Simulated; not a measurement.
# Ta2Co6, a composed functional: a self-consistent calculation at fixed positions

Program: an electronic-structure code (development build), plane waves with its own PAW datasets. The cell is a known structure type with other elements put in, then strained and with its atoms displaced. It was generated, and needn't be a real material.

## Input

Lengths are in Å, energies in eV and positions fractional. Keys for the starting density, mixing and convergence are left out.

```yaml
crystal:
  lattice:
    - [5.263165, 0.029861, 0.0308]
    - [-2.605722, 4.535619, -0.003598]
    - [0.024718, 0.010936, 4.187628]
  atoms:
    - { symbol: Ta, position: [0.311186, 0.658901, 0.228491] }
    - { symbol: Ta, position: [0.688553, 0.263836, 0.764478] }
    - { symbol: Co, position: [0.878318, 0.734554, 0.309796] }
    - { symbol: Co, position: [0.155093, 0.833483, 0.761475] }
    - { symbol: Co, position: [0.311249, 0.111499, 0.262506] }
    - { symbol: Co, position: [0.203764, 0.327419, 0.719197] }
    - { symbol: Co, position: [0.844472, 0.168649, 0.217343] }
    - { symbol: Co, position: [0.670287, 0.803328, 0.769031] }
kpoints:
  mp_grid: { grid: [4, 4, 4], shift: [0.5, 0.0, 0.0] }
magnetization:
  spin_polarized: false
scf:
  occupations: { method: fermi_dirac, width: 0.0471 }
  lower_state_search: "off"
hamiltonian:
  pseudopotentials: { kind: paw }
  xc: { exchange: b88, correlation: lyp }
basis:
  ecutwfc: 420
```

## Result

- Free energy: -50717.5742 eV per cell, -6339.6968 eV per atom (its zero depends on the PAW datasets)
- Energy extrapolated to zero smearing: -50717.5287 eV per cell
- Valence electrons: 128
- k-points at the start of the run: 32
- Spin: not polarised

Electrons near each atom are the smooth valence density's integral over a sphere (radii in Å: Ta 1.40, Co 1.39). The spheres may overlap, only waves up to 11 Å⁻¹ are summed, and the values aren't ionic charges.

| Atom | Electrons |
|---|---|
| Ta 1 | 11.50 |
| Ta 2 | 11.51 |
| Co 3 | 17.18 |
| Co 4 | 17.24 |
| Co 5 | 17.29 |
| Co 6 | 17.03 |
| Co 7 | 17.34 |
| Co 8 | 17.16 |

Long-wave Fourier components of the smooth valence density, as its integral over the cell times exp(-iG·r), in electrons:

| h k l | d, Å | Re | Im |
|---|---|---|---|
| 1 0 0 | 4.578 | 11.8 | -4.68 |
| 0 1 0 | 4.550 | 16.6 | 4.51 |
| 1 -1 0 | 4.534 | 7.25 | -1.00 |
| 0 0 1 | 4.187 | -1.47 | 0.99 |
| 1 0 1 | 3.110 | 2.70 | -3.70 |
| 0 1 1 | 3.089 | -4.35 | -8.74 |
| 1 -1 1 | 3.088 | -15.2 | 10.2 |
| 0 1 -1 | 3.073 | 9.49 | 5.25 |
| 1 0 -1 | 3.070 | -8.90 | 8.73 |
| 1 -1 -1 | 3.064 | 1.96 | 1.90 |
| 1 1 0 | 2.641 | -8.20 | 5.11 |
| 2 -1 0 | 2.631 | -15.0 | -6.34 |
| 1 -2 0 | 2.615 | -15.3 | -18.3 |
| 2 0 0 | 2.289 | -36.2 | 3.21 |

This state isn't known to be the ground state.
